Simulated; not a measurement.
# NaNiKF11, PBE: a self-consistent calculation at fixed positions

Program: an electronic-structure code (development build), plane waves with its own PAW datasets. The cell is a crystal's, with a point defect. It was generated, and needn't be a real material.

## Input

Lengths are in Å, energies in eV and positions fractional. Keys for the starting density, mixing and convergence are left out.

```yaml
crystal:
  lattice:
    - [4.781754, 3.531612, -0.004289]
    - [4.788254, -3.540378, -0.006892]
    - [3.632052, -0.006015, -7.537723]
  atoms:
    - { symbol: Na, position: [0.000725, 0.012062, 0.993484] }
    - { symbol: Ni, position: [0.966329, 0.988484, 0.504985] }
    - { symbol: K, position: [0.479176, 0.505866, 0.227119] }
    - { symbol: F, position: [0.502997, 0.502408, 0.499757] }
    - { symbol: F, position: [0.344435, 0.677453, 0.002447] }
    - { symbol: F, position: [0.674185, 0.321851, 0.004573] }
    - { symbol: F, position: [0.256164, 0.226037, 0.353154] }
    - { symbol: F, position: [0.733849, 0.752224, 0.663477] }
    - { symbol: F, position: [0.225983, 0.281838, 0.909926] }
    - { symbol: F, position: [0.728947, 0.722583, 0.098644] }
    - { symbol: F, position: [0.216053, 0.793484, 0.686906] }
    - { symbol: F, position: [0.175402, 0.780584, 0.300978] }
    - { symbol: F, position: [0.785782, 0.184513, 0.320156] }
    - { symbol: F, position: [0.803517, 0.226738, 0.675328] }
kpoints:
  mp_grid: { grid: [4, 4, 3], shift: [0.5, 0.0, 0.5] }
magnetization:
  spin_polarized: false
scf:
  occupations: { method: fermi_dirac }
  lower_state_search: "off"
hamiltonian:
  pseudopotentials: { kind: paw }
  xc: pbe
basis:
  ecutwfc: 420
```

## Result

- Free energy: -17732.9749 eV per cell, -1266.6411 eV per atom (its zero depends on the PAW datasets)
- Energy extrapolated to zero smearing: -17732.4249 eV per cell
- Valence electrons: 113
- k-points at the start of the run: 24
- Spin: not polarised

Electrons near each atom are the smooth valence density's integral over a sphere (radii in Å: Na 1.40, Ni 1.38, K 1.40, F 0.96). The spheres may overlap, only waves up to 11 Å⁻¹ are summed, and the values aren't ionic charges.

| Atom | Electrons |
|---|---|
| Na 1 | 8.28 |
| Ni 2 | 16.85 |
| K 3 | 8.40 |
| F 4 | 6.34 |
| F 5 | 6.43 |
| F 6 | 6.42 |
| F 7 | 6.48 |
| F 8 | 6.42 |
| F 9 | 6.37 |
| F 10 | 6.48 |
| F 11 | 6.38 |
| F 12 | 6.51 |
| F 13 | 6.51 |
| F 14 | 6.41 |

Long-wave Fourier components of the smooth valence density, as its integral over the cell times exp(-iG·r), in electrons:

| h k l | d, Å | Re | Im |
|---|---|---|---|
| 0 0 1 | 7.534 | -7.58 | -7.47 |
| 0 1 0 | 5.470 | 9.45 | 1.23 |
| 1 0 0 | 5.463 | 10.2 | 3.17 |
| 0 1 1 | 5.157 | -16.1 | 5.68 |
| 1 0 1 | 5.147 | -14.9 | 3.61 |
| 1 1 1 | 4.731 | -9.71 | -12.8 |
| 1 1 0 | 4.308 | 46.4 | 1.84 |
| 0 1 -1 | 3.938 | -9.85 | -5.66 |
| 1 0 -1 | 3.937 | -6.78 | -10.4 |
| 0 0 2 | 3.767 | 17.5 | -3.13 |
| 1 1 2 | 3.760 | 12.7 | -2.99 |
| 0 1 2 | 3.603 | 32.2 | -0.19 |
| 1 0 2 | 3.598 | 30.9 | 7.35 |
| 1 -1 0 | 3.536 | 29.2 | 5.00 |

This state isn't known to be the ground state.
